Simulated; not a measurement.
# Cu2Er, PBE: a self-consistent calculation at fixed positions

Program: an electronic-structure code (development build), plane waves with its own PAW datasets. The cell is a known structure type with other elements put in, at an estimated volume. It was generated, and needn't be a real material.

## Input

Lengths are in Å, energies in eV and positions fractional. Keys for the starting density, mixing and convergence are left out.

```yaml
crystal:
  lattice:
    - [0.0, 0.0, 3.96452448]
    - [3.02935694, 0.0, 0.0]
    - [1.51467847, 4.39183578, -1.98226274]
  atoms:
    - { symbol: Cu, position: [0.339, 0.661, 0.678] }
    - { symbol: Cu, position: [0.661, 0.339, 0.322] }
    - { symbol: Er, position: [0.0, 0.0, 0.0] }
kpoints:
  mp_grid: { grid: [5, 6, 4], shift: [0.0, 0.0, 0.5] }
magnetization:
  spin_polarized: true
scf:
  occupations: { method: fermi_dirac }
hamiltonian:
  pseudopotentials: { kind: paw }
  xc: pbe
basis:
  ecutwfc: 420
```

## Result

- Free energy: -25337.7167 eV per cell, -8445.9056 eV per atom (its zero depends on the PAW datasets)
- Energy extrapolated to zero smearing: -25337.6480 eV per cell
- Valence electrons: 60
- k-points at the start of the run: 60
- Spin: collinear
- Total spin moment of the cell: about 2.6 μB

Electrons near each atom are the smooth valence density's integral over a sphere (radii in Å: Cu 1.40, Er 1.40). The spheres may overlap, only waves up to 11 Å⁻¹ are summed, and the values aren't ionic charges. The spin moments are the program's own, from other spheres that don't overlap.

| Atom | Electrons | Spin moment, μB |
|---|---|---|
| Cu 1 | 18.42 | 0.00 |
| Cu 2 | 18.42 | 0.00 |
| Er 3 | 20.01 | 2.58 |

Long-wave Fourier components of the smooth valence density, as its integral over the cell times exp(-iG·r), in electrons:

| h k l | d, Å | Re | Im |
|---|---|---|---|
| 0 0 1 | 4.392 | 3.10 | 0.00 |
| 1 0 0 | 3.614 | -0.59 | 0.00 |
| 1 0 -1 | 3.614 | -0.59 | 0.00 |
| 0 1 0 | 2.864 | -1.11 | 0.00 |
| 0 1 1 | 2.864 | -1.11 | 0.00 |
| 1 1 0 | 2.407 | 38.1 | 0.00 |
| 1 -1 -1 | 2.407 | 38.1 | 0.00 |
| 1 0 1 | 2.355 | 37.3 | 0.00 |
| 1 0 -2 | 2.355 | 37.3 | 0.00 |
| 0 0 2 | 2.196 | -3.75 | 0.00 |
| 1 1 1 | 2.111 | 0.56 | 0.00 |
| 1 1 -1 | 2.111 | 0.56 | 0.00 |
| 1 -1 0 | 2.111 | 0.56 | 0.00 |
| 1 -1 -2 | 2.111 | 0.56 | 0.00 |

This state isn't known to be the ground state. An open f shell has many self-consistent states, and a run often ends in a higher one.
